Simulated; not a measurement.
# B12N11, r2SCAN: a self-consistent calculation at fixed positions

Program: an electronic-structure code (development build), plane waves with its own PAW datasets. The cell is a crystal's, with a point defect. It was generated, and needn't be a real material.

## Input

Lengths are in Å, energies in eV and positions fractional. Keys for the starting density, mixing and convergence are left out.

```yaml
crystal:
  lattice:
    - [0.0, 3.62854343, 3.62854343]
    - [3.62854343, 0.0, 3.62854343]
    - [5.44281514, 5.44281514, 0.0]
  atoms:
    - { symbol: B, position: [0.0, 0.0, 0.0] }
    - { symbol: B, position: [0.0, 0.0, 0.333333333] }
    - { symbol: B, position: [0.0, 0.0, 0.666666667] }
    - { symbol: B, position: [0.0, 0.5, 0.0] }
    - { symbol: B, position: [0.0, 0.5, 0.333333333] }
    - { symbol: B, position: [0.022706256, 0.492431248, 0.661620832], spin: 0.25 }
    - { symbol: B, position: [0.5, 0.0, 0.0] }
    - { symbol: B, position: [0.5, 0.0, 0.333333333] }
    - { symbol: B, position: [0.492431248, 0.022706256, 0.661620832], spin: 0.25 }
    - { symbol: B, position: [0.492431248, 0.492431248, 0.015137504], spin: 0.25 }
    - { symbol: B, position: [0.5, 0.5, 0.333333333] }
    - { symbol: B, position: [0.492431248, 0.492431248, 0.661620832], spin: 0.25 }
    - { symbol: "N", position: [0.125, 0.125, 0.083333333] }
    - { symbol: "N", position: [0.125, 0.125, 0.416666667] }
    - { symbol: "N", position: [0.125, 0.125, 0.75] }
    - { symbol: "N", position: [0.125, 0.625, 0.083333333] }
    - { symbol: "N", position: [0.125, 0.625, 0.416666667] }
    - { symbol: "N", position: [0.125, 0.625, 0.75] }
    - { symbol: "N", position: [0.625, 0.125, 0.083333333] }
    - { symbol: "N", position: [0.625, 0.125, 0.416666667] }
    - { symbol: "N", position: [0.625, 0.125, 0.75] }
    - { symbol: "N", position: [0.625, 0.625, 0.083333333] }
    - { symbol: "N", position: [0.625, 0.625, 0.416666667] }
kpoints:
  mp_grid: { grid: [4, 4, 3], shift: [0.5, 0.5, 0.5] }
magnetization:
  spin_polarized: true
scf:
  occupations: { method: gaussian, width: 0.088 }
hamiltonian:
  pseudopotentials: { kind: paw }
  xc: r2scan
basis:
  ecutwfc: 500
total_charge: 2
```

## Result

- Free energy: -6159.7080 eV per cell, -267.8134 eV per atom (its zero depends on the PAW datasets)
- Energy extrapolated to zero smearing: -6159.7042 eV per cell
- Valence electrons: 89
- k-points at the start of the run: 16
- Spin: collinear
- Total spin moment of the cell: about 0.5 μB

Electrons near each atom are the smooth valence density's integral over a sphere (radii in Å: B 1.15, N 1.02). The spheres may overlap, only waves up to 11 Å⁻¹ are summed, and the values aren't ionic charges. The spin moments are the program's own, from other spheres that don't overlap.

| Atom | Electrons | Spin moment, μB |
|---|---|---|
| B 1 | 4.15 | 0.00 |
| B 2 | 4.15 | 0.00 |
| B 3 | 4.14 | 0.00 |
| B 4 | 4.15 | 0.00 |
| B 5 | 4.14 | 0.00 |
| B 6 | 3.74 | 0.02 |
| B 7 | 4.15 | 0.00 |
| B 8 | 4.14 | 0.00 |
| B 9 | 3.74 | 0.02 |
| B 10 | 3.75 | 0.01 |
| B 11 | 4.12 | 0.00 |
| B 12 | 3.74 | 0.02 |
| N 13 | 5.47 | 0.00 |
| N 14 | 5.47 | 0.00 |
| N 15 | 5.47 | 0.01 |
| N 16 | 5.46 | 0.01 |
| N 17 | 5.46 | 0.01 |
| N 18 | 5.47 | 0.01 |
| N 19 | 5.46 | 0.01 |
| N 20 | 5.46 | 0.01 |
| N 21 | 5.47 | 0.01 |
| N 22 | 5.46 | 0.01 |
| N 23 | 5.46 | 0.01 |

Long-wave Fourier components of the smooth valence density, as its integral over the cell times exp(-iG·r), in electrons:

| h k l | d, Å | Re | Im |
|---|---|---|---|
| 0 0 1 | 6.285 | -0.18 | -5.13 |
| 1 1 1 | 4.444 | -4.77 | -0.22 |
| 1 0 0 | 4.190 | 3.11 | -3.56 |
| 0 1 0 | 4.190 | 3.11 | -3.56 |
| 1 0 1 | 4.190 | 3.37 | 3.28 |
| 0 1 1 | 4.190 | 3.37 | 3.28 |
| 1 1 0 | 3.628 | 0.00 | 4.49 |
| 1 1 2 | 3.628 | 0.25 | -4.34 |
| 0 0 2 | 3.142 | 4.09 | -0.28 |
| 1 0 -1 | 3.049 | -2.69 | -2.57 |
| 0 1 -1 | 3.049 | -2.69 | -2.57 |
| 0 1 2 | 3.049 | -2.80 | 2.84 |
| 1 0 2 | 3.049 | -2.80 | 2.84 |
| 1 -1 0 | 2.566 | -3.03 | 0.00 |

This state isn't known to be the ground state.
